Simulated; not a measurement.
# O6Sr2Ni2, a composed functional: a self-consistent calculation at fixed positions

Program: an electronic-structure code (development build), plane waves with its own PAW datasets. The cell is a known structure type with other elements put in, at an estimated volume. It was generated, and needn't be a real material.

## Input

Lengths are in Å, energies in eV and positions fractional. Keys for the starting density, mixing and convergence are left out.

```yaml
crystal:
  lattice:
    - [5.51419338, 0.0, 0.0]
    - [-2.75709619, 4.77543539, 0.0]
    - [0.0, 0.0, 4.65858407]
  atoms:
    - { symbol: O, position: [0.1495, 0.299, 0.25] }
    - { symbol: O, position: [0.8505, 0.1495, 0.75] }
    - { symbol: O, position: [0.701, 0.8505, 0.25] }
    - { symbol: O, position: [0.8505, 0.701, 0.75] }
    - { symbol: O, position: [0.1495, 0.8505, 0.25] }
    - { symbol: O, position: [0.299, 0.1495, 0.75] }
    - { symbol: Sr, position: [0.3333, 0.6667, 0.75] }
    - { symbol: Sr, position: [0.6666, 0.3333, 0.25] }
    - { symbol: Ni, position: [0.0, 0.0, 0.0] }
    - { symbol: Ni, position: [0.0, 0.0, 0.5] }
kpoints:
  mp_grid: { grid: [4, 4, 4], shift: [0.0, 0.0, 0.0] }
magnetization:
  spin_polarized: false
scf:
  occupations: { method: methfessel_paxton, width: 0.0859 }
  lower_state_search: "off"
hamiltonian:
  pseudopotentials: { kind: paw }
  xc: { exchange: b88, correlation: pbe }
basis:
  ecutwfc: 420
```

## Result

- Free energy: -22224.0630 eV per cell, -2222.4063 eV per atom (its zero depends on the PAW datasets)
- Energy extrapolated to zero smearing: -22224.0630 eV per cell
- Valence electrons: 92
- k-points at the start of the run: 21
- Spin: not polarised

Electrons near each atom are the smooth valence density's integral over a sphere (radii in Å: O 0.95, Sr 1.40, Ni 1.38). The spheres may overlap, only waves up to 11 Å⁻¹ are summed, and the values aren't ionic charges.

| Atom | Electrons |
|---|---|
| O 1 | 5.67 |
| O 2 | 5.67 |
| O 3 | 5.67 |
| O 4 | 5.67 |
| O 5 | 5.67 |
| O 6 | 5.67 |
| Sr 7 | 7.94 |
| Sr 8 | 7.94 |
| Ni 9 | 19.72 |
| Ni 10 | 19.72 |

Long-wave Fourier components of the smooth valence density, as its integral over the cell times exp(-iG·r), in electrons:

| h k l | d, Å | Re | Im |
|---|---|---|---|
| 0 1 0 | 4.775 | 34.0 | 0.00 |
| 1 0 0 | 4.775 | 34.0 | 0.00 |
| 1 -1 0 | 4.775 | 34.0 | 0.00 |
| 0 1 1 | 3.335 | -2.71 | 0.00 |
| 0 1 -1 | 3.335 | 2.71 | 0.00 |
| 1 -1 1 | 3.335 | -2.71 | 0.00 |
| 1 -1 -1 | 3.335 | 2.71 | 0.00 |
| 1 0 1 | 3.335 | 2.71 | 0.00 |
| 1 0 -1 | 3.335 | -2.71 | 0.00 |
| 1 1 0 | 2.757 | 26.3 | 0.00 |
| 1 -2 0 | 2.757 | 26.3 | 0.00 |
| 2 -1 0 | 2.757 | 26.3 | 0.01 |
| 0 2 0 | 2.388 | 9.70 | 0.00 |
| 2 0 0 | 2.388 | 9.71 | 0.00 |

This state isn't known to be the ground state.
